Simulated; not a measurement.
# Sr2Co2O6, a composed functional: a self-consistent calculation at fixed positions

Program: an electronic-structure code (development build), plane waves with its own PAW datasets. The cell is strained, with displaced atoms. It was generated, and needn't be a real material.

## Input

Lengths are in Å, energies in eV and positions fractional. Keys for the starting density, mixing and convergence are left out.

```yaml
crystal:
  lattice:
    - [7.733853, 0.000929, 0.00159]
    - [0.000464, 3.870235, 0.000887]
    - [0.000795, 0.000887, 3.866737]
  atoms:
    - { symbol: Sr, position: [0.026768, 0.036621, 0.093635] }
    - { symbol: Sr, position: [0.518868, 0.997639, 0.997764] }
    - { symbol: Co, position: [0.257047, 0.457189, 0.517065] }
    - { symbol: Co, position: [0.744967, 0.471143, 0.549646] }
    - { symbol: O, position: [0.261889, 0.403099, 0.982222] }
    - { symbol: O, position: [0.759488, 0.477557, 0.944711] }
    - { symbol: O, position: [0.012497, 0.510005, 0.483391] }
    - { symbol: O, position: [0.50589, 0.503291, 0.471622] }
    - { symbol: O, position: [0.257529, 0.940014, 0.500308] }
    - { symbol: O, position: [0.706765, 0.978894, 0.513597] }
kpoints:
  mp_grid: { grid: [3, 5, 5], shift: [0.5, 0.5, 0.0] }
magnetization:
  spin_polarized: false
scf:
  occupations: { method: fermi_dirac }
  lower_state_search: "off"
hamiltonian:
  pseudopotentials: { kind: paw }
  xc: { exchange: rpw86, correlation: pbe }
basis:
  ecutwfc: 420
```

## Result

- Free energy: -20907.8389 eV per cell, -2090.7839 eV per atom (its zero depends on the PAW datasets)
- Energy extrapolated to zero smearing: -20907.6476 eV per cell
- Valence electrons: 90
- k-points at the start of the run: 38
- Spin: not polarised

Electrons near each atom are the smooth valence density's integral over a sphere (radii in Å: Sr 1.40, Co 1.39, O 0.95). The spheres may overlap, only waves up to 11 Å⁻¹ are summed, and the values aren't ionic charges.

| Atom | Electrons |
|---|---|
| Sr 1 | 8.20 |
| Sr 2 | 8.14 |
| Co 3 | 17.64 |
| Co 4 | 18.37 |
| O 5 | 5.68 |
| O 6 | 5.86 |
| O 7 | 5.63 |
| O 8 | 5.63 |
| O 9 | 5.65 |
| O 10 | 5.65 |

Long-wave Fourier components of the smooth valence density, as the integral over the cell of the density times exp(-iG·r), in electrons:

| h k l | d, Å | Re | Im |
|---|---|---|---|
| 1 0 0 | 7.734 | -3.21 | -0.91 |
| 0 1 0 | 3.870 | -24.4 | -8.07 |
| 2 0 0 | 3.867 | -25.2 | -5.05 |
| 0 0 1 | 3.867 | -26.2 | 3.73 |
| 1 1 0 | 3.461 | -3.03 | -1.91 |
| 1 -1 0 | 3.461 | 1.50 | 0.02 |
| 1 0 1 | 3.459 | -3.25 | -2.45 |
| 1 0 -1 | 3.458 | 6.09 | 3.47 |
| 0 1 1 | 2.736 | 23.7 | -8.29 |
| 2 1 0 | 2.736 | 22.9 | 1.31 |
| 2 -1 0 | 2.735 | 22.0 | -10.2 |
| 2 0 1 | 2.735 | 20.8 | -9.05 |
| 0 1 -1 | 2.735 | 21.8 | 6.25 |
| 2 0 -1 | 2.734 | 22.4 | 11.8 |

This state isn't known to be the ground state. Spin polarisation was switched off, and a magnetic state may lie much lower.
